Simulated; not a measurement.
# La4H8, r2SCAN: a self-consistent calculation at fixed positions

Program: an electronic-structure code (development build), plane waves with its own PAW datasets. The cell is a slab in vacuum. It was generated, and needn't be a real material.

## Input

Lengths are in Å, energies in eV and positions fractional. Keys for the starting density, mixing and convergence are left out.

```yaml
crystal:
  lattice:
    - [3.843978, 0.0, 0.0]
    - [1.896044, 3.3417, 0.0]
    - [0.0, 0.0, 21.014659]
  atoms:
    - { symbol: La, position: [0.141902, 0.170129, 0.079479] }
    - { symbol: La, position: [0.542775, 0.49085, 0.2304] }
    - { symbol: La, position: [0.816193, 0.814708, 0.378121] }
    - { symbol: La, position: [0.142344, 0.228624, 0.529822] }
    - { symbol: H, position: [0.514391, 0.50829, 0.114072] }
    - { symbol: H, position: [0.874123, 0.760545, 0.262242] }
    - { symbol: H, position: [0.173756, 0.160551, 0.411088] }
    - { symbol: H, position: [0.542402, 0.480189, 0.555195] }
    - { symbol: H, position: [0.850176, 0.863553, 0.035356] }
    - { symbol: H, position: [0.188801, 0.189957, 0.187314] }
    - { symbol: H, position: [0.47176, 0.525086, 0.332411] }
    - { symbol: H, position: [0.854282, 0.878444, 0.481399] }
kpoints:
  mp_grid: { grid: [5, 5, 1], shift: [0.5, 0.5, 0.0] }
magnetization:
  spin_polarized: false
scf:
  occupations: { method: fermi_dirac }
  lower_state_search: "off"
hamiltonian:
  pseudopotentials: { kind: paw }
  xc: r2scan
basis:
  ecutwfc: 500
```

## Result

- Free energy: -25192.7001 eV per cell, -2099.3917 eV per atom (its zero depends on the PAW datasets)
- Energy extrapolated to zero smearing: -25192.6362 eV per cell
- Valence electrons: 52
- k-points at the start of the run: 13
- Spin: not polarised

Electrons near each atom are the smooth valence density's integral over a sphere (radii in Å: La 1.40, H 0.66). The spheres may overlap, only waves up to 11 Å⁻¹ are summed, and the values aren't ionic charges.

| Atom | Electrons |
|---|---|
| La 1 | 8.22 |
| La 2 | 8.27 |
| La 3 | 8.25 |
| La 4 | 8.23 |
| H 5 | 0.71 |
| H 6 | 0.73 |
| H 7 | 0.71 |
| H 8 | 0.72 |
| H 9 | 0.68 |
| H 10 | 0.71 |
| H 11 | 0.72 |
| H 12 | 0.71 |

Long-wave Fourier components of the smooth valence density, as its integral over the cell times exp(-iG·r), in electrons:

| h k l | d, Å | Re | Im |
|---|---|---|---|
| 0 0 1 | 21.015 | -8.79 | -25.2 |
| 0 0 2 | 10.507 | 6.40 | -5.10 |
| 0 0 3 | 7.005 | -5.08 | -3.08 |
| 0 0 4 | 5.254 | 2.12 | -8.77 |
| 0 0 5 | 4.203 | -0.62 | 0.14 |
| 0 0 6 | 3.502 | -7.14 | -14.3 |
| 1 0 0 | 3.343 | 2.99 | -1.05 |
| 0 1 0 | 3.342 | -0.54 | -3.95 |
| 1 1 0 | 3.321 | -2.89 | -4.34 |
| 1 0 1 | 3.302 | 0.86 | -0.29 |
| 1 0 -1 | 3.302 | -4.44 | -4.18 |
| 0 1 1 | 3.300 | 1.53 | 0.82 |
| 0 1 -1 | 3.300 | -1.92 | -4.29 |
| 1 1 1 | 3.280 | 3.68 | -4.13 |

This state isn't known to be the ground state.
